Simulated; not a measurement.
# S6La6B2C2, a composed functional: a self-consistent calculation at fixed positions

Program: an electronic-structure code (development build), plane waves with its own PAW datasets. The cell is a known structure type with other elements put in, at an estimated volume, with no exact symmetry. It was generated, and needn't be a real material.

## Input

Lengths are in Å, energies in eV and positions fractional. Keys for the starting density, mixing and convergence are left out.

```yaml
crystal:
  lattice:
    - [7.76576027, 0.06383256, 0.02384013]
    - [0.03020798, 4.00869603, 0.00648545]
    - [-1.9806118, 0.00204083, 10.66420558]
  atoms:
    - { symbol: S, position: [0.653548, 0.683835, 0.616878] }
    - { symbol: S, position: [0.326943, 0.198183, 0.409085] }
    - { symbol: La, position: [0.278255, 0.717795, 0.586662] }
    - { symbol: La, position: [0.698144, 0.212322, 0.398157] }
    - { symbol: S, position: [0.097925, 0.232354, 0.129347] }
    - { symbol: S, position: [0.909979, 0.780865, 0.892794] }
    - { symbol: La, position: [0.597647, 0.294297, 0.781209] }
    - { symbol: La, position: [0.399235, 0.77557, 0.180828] }
    - { symbol: S, position: [0.022926, 0.277427, 0.62585] }
    - { symbol: S, position: [0.947277, 0.811508, 0.368751] }
    - { symbol: La, position: [0.20995, 0.231386, 0.905425] }
    - { symbol: La, position: [0.781367, 0.749003, 0.115835] }
    - { symbol: B, position: [0.538376, 0.246045, 0.026356] }
    - { symbol: B, position: [0.465581, 0.740772, 0.955347] }
    - { symbol: C, position: [0.392927, 0.743467, 0.828371] }
    - { symbol: C, position: [0.597186, 0.272392, 0.182983] }
kpoints:
  mp_grid: { grid: [3, 5, 2], shift: [0.5, 0.0, 0.5] }
magnetization:
  spin_polarized: false
scf:
  occupations: { method: fermi_dirac }
  lower_state_search: "off"
hamiltonian:
  pseudopotentials: { kind: paw }
  xc: { exchange: rpbe, correlation: vwn5 }
basis:
  ecutwfc: 420
```

## Result

- Free energy: -44337.9721 eV per cell, -2771.1233 eV per atom (its zero depends on the PAW datasets)
- Energy extrapolated to zero smearing: -44337.8756 eV per cell
- Valence electrons: 116
- k-points at the start of the run: 15
- Spin: not polarised

Electrons near each atom are the smooth valence density's integral over a sphere (radii in Å: S 1.32, La 1.40, B 1.15, C 1.06). The spheres may overlap, only waves up to 11 Å⁻¹ are summed, and the values aren't ionic charges.

| Atom | Electrons |
|---|---|
| S 1 | 5.55 |
| S 2 | 5.41 |
| La 3 | 8.30 |
| La 4 | 8.40 |
| S 5 | 5.41 |
| S 6 | 5.38 |
| La 7 | 8.40 |
| La 8 | 8.38 |
| S 9 | 5.33 |
| S 10 | 5.44 |
| La 11 | 8.33 |
| La 12 | 8.35 |
| B 13 | 2.93 |
| B 14 | 3.48 |
| C 15 | 4.15 |
| C 16 | 3.98 |

Long-wave Fourier components of the smooth valence density, as its integral over the cell times exp(-iG·r), in electrons:

| h k l | d, Å | Re | Im |
|---|---|---|---|
| 0 0 1 | 10.670 | 5.72 | -0.87 |
| 1 0 0 | 7.639 | -12.6 | -0.04 |
| 1 0 -1 | 6.818 | -8.60 | -0.31 |
| 1 0 1 | 5.742 | 4.58 | -1.60 |
| 0 0 2 | 5.335 | 0.25 | -2.60 |
| 1 0 -2 | 4.797 | 7.26 | -6.11 |
| 1 0 2 | 4.046 | 6.21 | -3.17 |
| 0 1 0 | 4.008 | 1.22 | -0.19 |
| 2 0 -1 | 3.820 | -0.58 | -0.43 |
| 2 0 0 | 3.819 | -5.12 | -1.26 |
| 0 1 1 | 3.756 | 1.27 | -4.42 |
| 0 1 -1 | 3.748 | 0.12 | 7.77 |
| 1 1 0 | 3.573 | 1.67 | -1.41 |
| 0 0 3 | 3.557 | -9.17 | -0.22 |

This state isn't known to be the ground state.
